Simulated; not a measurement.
# BiN2Ca2, PBEsol with spin-orbit coupling: a self-consistent calculation at fixed positions

Program: an electronic-structure code (development build), plane waves with its own PAW datasets. The cell is a known structure type with other elements put in, then strained and with its atoms displaced. It was generated, and needn't be a real material.

## Input

Lengths are in Å, energies in eV and positions fractional. Keys for the starting density, mixing and convergence are left out.

```yaml
crystal:
  lattice:
    - [-0.04233, 4.076759, 0.014583]
    - [4.050116, -0.04233, -0.016261]
    - [2.031067, 1.992844, -6.572062]
  atoms:
    - { symbol: Bi, position: [0.959139, 0.984191, 0.027242] }
    - { symbol: "N", position: [0.218397, 0.743256, 0.502989] }
    - { symbol: "N", position: [0.748869, 0.280074, 0.492369] }
    - { symbol: Ca, position: [0.353985, 0.301434, 0.356705] }
    - { symbol: Ca, position: [0.667743, 0.664773, 0.695576] }
kpoints:
  mp_grid: { grid: [5, 5, 3], shift: [0.5, 0.0, 0.0] }
magnetization:
  noncollinear: true
  spin_orbit: true
scf:
  occupations: { method: cold, width: 0.0119 }
hamiltonian:
  pseudopotentials: { kind: paw_fr }
  xc: pbesol
basis:
  ecutwfc: 420
```

## Result

- Free energy: -16626.3147 eV per cell, -3325.2629 eV per atom (its zero depends on the PAW datasets)
- Energy extrapolated to zero smearing: -16626.3147 eV per cell
- Valence electrons: 45
- k-points at the start of the run: 38
- Spin: spinor wavefunctions, with every site's spin moment under 0.01 μB

Electrons near each atom are the smooth valence density's integral over a sphere (radii in Å: Bi 1.40, N 1.02, Ca 1.40). The spheres may overlap, only waves up to 11 Å⁻¹ are summed, and the values aren't ionic charges.

| Atom | Electrons |
|---|---|
| Bi 1 | 12.78 |
| N 2 | 4.53 |
| N 3 | 4.53 |
| Ca 4 | 8.91 |
| Ca 5 | 8.61 |

Long-wave Fourier components of the smooth valence density, as its integral over the cell times exp(-iG·r), in electrons:

| h k l | d, Å | Re | Im |
|---|---|---|---|
| 0 0 1 | 6.571 | -5.07 | -1.00 |
| 1 0 0 | 3.901 | 2.95 | 3.09 |
| 1 0 1 | 3.885 | 3.35 | 2.28 |
| 0 1 1 | 3.879 | 2.53 | -0.25 |
| 0 1 0 | 3.861 | 3.34 | 0.42 |
| 0 0 2 | 3.285 | 9.40 | -0.60 |
| 1 0 -1 | 2.995 | 17.5 | 4.27 |
| 0 1 2 | 2.986 | 18.2 | -4.33 |
| 1 0 2 | 2.974 | 18.4 | -4.99 |
| 0 1 -1 | 2.962 | 19.3 | 4.99 |
| 1 -1 0 | 2.903 | 11.6 | -1.87 |
| 1 1 1 | 2.843 | 11.5 | -0.30 |
| 1 -1 -1 | 2.666 | 8.88 | 3.25 |
| 1 -1 1 | 2.645 | 6.75 | 3.09 |

A later search on this cell and these settings reached a state 6.0 meV per atom lower, so the state above isn't the ground state.
